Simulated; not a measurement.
# Rb2Al3F8, r2SCAN: a self-consistent calculation at fixed positions

Program: an electronic-structure code (development build), plane waves with its own PAW datasets. The cell is a crystal's, with a point defect. It was generated, and needn't be a real material.

## Input

Lengths are in Å, energies in eV and positions fractional. Keys for the starting density, mixing and convergence are left out.

```yaml
crystal:
  lattice:
    - [5.269062, 0.021371, 0.074127]
    - [0.021371, 5.213464, 0.052298]
    - [0.090876, 0.064114, 6.249136]
  atoms:
    - { symbol: Rb, position: [0.003781, 0.503308, 0.496463] }
    - { symbol: Rb, position: [0.498834, 0.996313, 0.503091] }
    - { symbol: Al, position: [0.001564, 0.000856, 0.000562] }
    - { symbol: Al, position: [0.494034, 0.495212, 0.001292] }
    - { symbol: F, position: [0.236701, 0.74176, 0.002388] }
    - { symbol: F, position: [0.266557, 0.232186, 0.993389] }
    - { symbol: F, position: [0.761222, 0.26653, 0.996076] }
    - { symbol: F, position: [0.743993, 0.759187, 9.1e-05] }
    - { symbol: F, position: [0.005176, 0.002726, 0.276742] }
    - { symbol: F, position: [0.506185, 0.499642, 0.724259] }
    - { symbol: F, position: [0.000734, 0.000884, 0.724193] }
    - { symbol: F, position: [0.504168, 0.4986, 0.275714] }
    - { symbol: Al, position: [0.542479, 0.972758, 0.986698] }
kpoints:
  mp_grid: { grid: [4, 4, 3], shift: [0.0, 0.0, 0.5] }
magnetization:
  spin_polarized: false
scf:
  occupations: { method: fermi_dirac, width: 0.0345 }
  lower_state_search: "off"
hamiltonian:
  pseudopotentials: { kind: paw }
  xc: r2scan
basis:
  ecutwfc: 500
```

## Result

- Free energy: -14664.0960 eV per cell, -1128.0074 eV per atom (its zero depends on the PAW datasets)
- Energy extrapolated to zero smearing: -14664.0891 eV per cell
- Valence electrons: 83
- k-points at the start of the run: 26
- Spin: not polarised

Electrons near each atom are the smooth valence density's integral over a sphere (radii in Å: Rb 1.40, Al 1.40, F 0.96). The spheres may overlap, only waves up to 11 Å⁻¹ are summed, and the values aren't ionic charges.

| Atom | Electrons |
|---|---|
| Rb 1 | 7.46 |
| Rb 2 | 7.57 |
| Al 3 | 4.84 |
| Al 4 | 4.79 |
| F 5 | 6.87 |
| F 6 | 6.88 |
| F 7 | 6.88 |
| F 8 | 6.98 |
| F 9 | 6.81 |
| F 10 | 6.81 |
| F 11 | 6.81 |
| F 12 | 6.81 |
| Al 13 | 4.64 |

Long-wave Fourier components of the smooth valence density, as its integral over the cell times exp(-iG·r), in electrons:

| h k l | d, Å | Re | Im |
|---|---|---|---|
| 0 0 1 | 6.246 | 13.3 | 0.47 |
| 1 0 0 | 5.267 | -1.99 | 0.38 |
| 0 1 0 | 5.213 | 2.19 | 0.35 |
| 1 0 1 | 4.085 | -1.41 | 0.07 |
| 0 1 1 | 4.042 | 1.57 | 0.33 |
| 1 0 -1 | 3.971 | -0.81 | 0.74 |
| 0 1 -1 | 3.963 | 0.82 | -0.36 |
| 1 1 0 | 3.719 | 13.9 | -0.62 |
| 1 -1 0 | 3.691 | 13.8 | -1.04 |
| 1 1 1 | 3.245 | 5.55 | -0.23 |
| 1 -1 1 | 3.186 | 5.36 | -0.59 |
| 1 -1 -1 | 3.170 | 5.40 | -0.84 |
| 1 1 -1 | 3.148 | 5.37 | 0.21 |
| 0 0 2 | 3.123 | 10.4 | 0.73 |

This state isn't known to be the ground state.
